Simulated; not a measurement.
# SbIn, a composed functional: a self-consistent calculation at fixed positions

Program: an electronic-structure code (development build), plane waves with its own PAW datasets. The cell matches entry 1538815 of the Crystallography Open Database, at 1.016 times its volume per atom.

## Input

Lengths are in Å, energies in eV and positions fractional. Keys for the starting density, mixing and convergence are left out.

```yaml
crystal:
  lattice:
    - [0.0, 3.26077, 3.26077]
    - [3.26077, 0.0, 3.26077]
    - [3.26077, 3.26077, 0.0]
  atoms:
    - { symbol: Sb, position: [0.25, 0.25, 0.25] }
    - { symbol: In, position: [0.0, 0.0, 0.0] }
kpoints:
  mp_grid: { grid: [5, 5, 5], shift: [0.0, 0.0, 0.0] }
magnetization:
  spin_polarized: false
scf:
  occupations: { method: fermi_dirac }
  lower_state_search: "off"
hamiltonian:
  pseudopotentials: { kind: paw }
  xc:
    exchange: { pbe: { weight: 1.0, kappa: 1.001, mu: 0.2683 } }
    correlation: pbe
basis:
  ecutwfc: 420
```

## Result

- Free energy: -12172.9397 eV per cell, -6086.4699 eV per atom (its zero depends on the PAW datasets)
- Energy extrapolated to zero smearing: -12172.9374 eV per cell
- Valence electrons: 28
- k-points at the start of the run: 10
- Spin: not polarised

Electrons near each atom are the smooth valence density's integral over a sphere (radii in Å: Sb 1.40, In 1.40). The spheres may overlap, only waves up to 11 Å⁻¹ are summed, and the values aren't ionic charges.

| Atom | Electrons |
|---|---|
| Sb 1 | 13.19 |
| In 2 | 11.49 |

Long-wave Fourier components of the smooth valence density, as its integral over the cell times exp(-iG·r), in electrons:

| h k l | d, Å | Re | Im |
|---|---|---|---|
| 0 0 1 | 3.765 | 8.96 | -10.5 |
| 0 1 0 | 3.765 | 8.96 | -10.5 |
| 1 0 0 | 3.765 | 8.96 | -10.5 |
| 1 1 1 | 3.765 | 8.96 | 10.5 |
| 0 1 1 | 3.261 | -1.42 | 0.00 |
| 1 0 1 | 3.261 | -1.42 | 0.00 |
| 1 1 0 | 3.261 | -1.42 | 0.00 |
| 0 1 -1 | 2.306 | 12.6 | 0.00 |
| 1 0 -1 | 2.306 | 12.6 | 0.00 |
| 1 1 2 | 2.306 | 12.6 | 0.00 |
| 1 2 1 | 2.306 | 12.6 | 0.00 |
| 1 -1 0 | 2.306 | 12.6 | 0.00 |
| 2 1 1 | 2.306 | 12.6 | 0.00 |
| 0 1 2 | 1.966 | 4.58 | 5.67 |

This state isn't known to be the ground state.
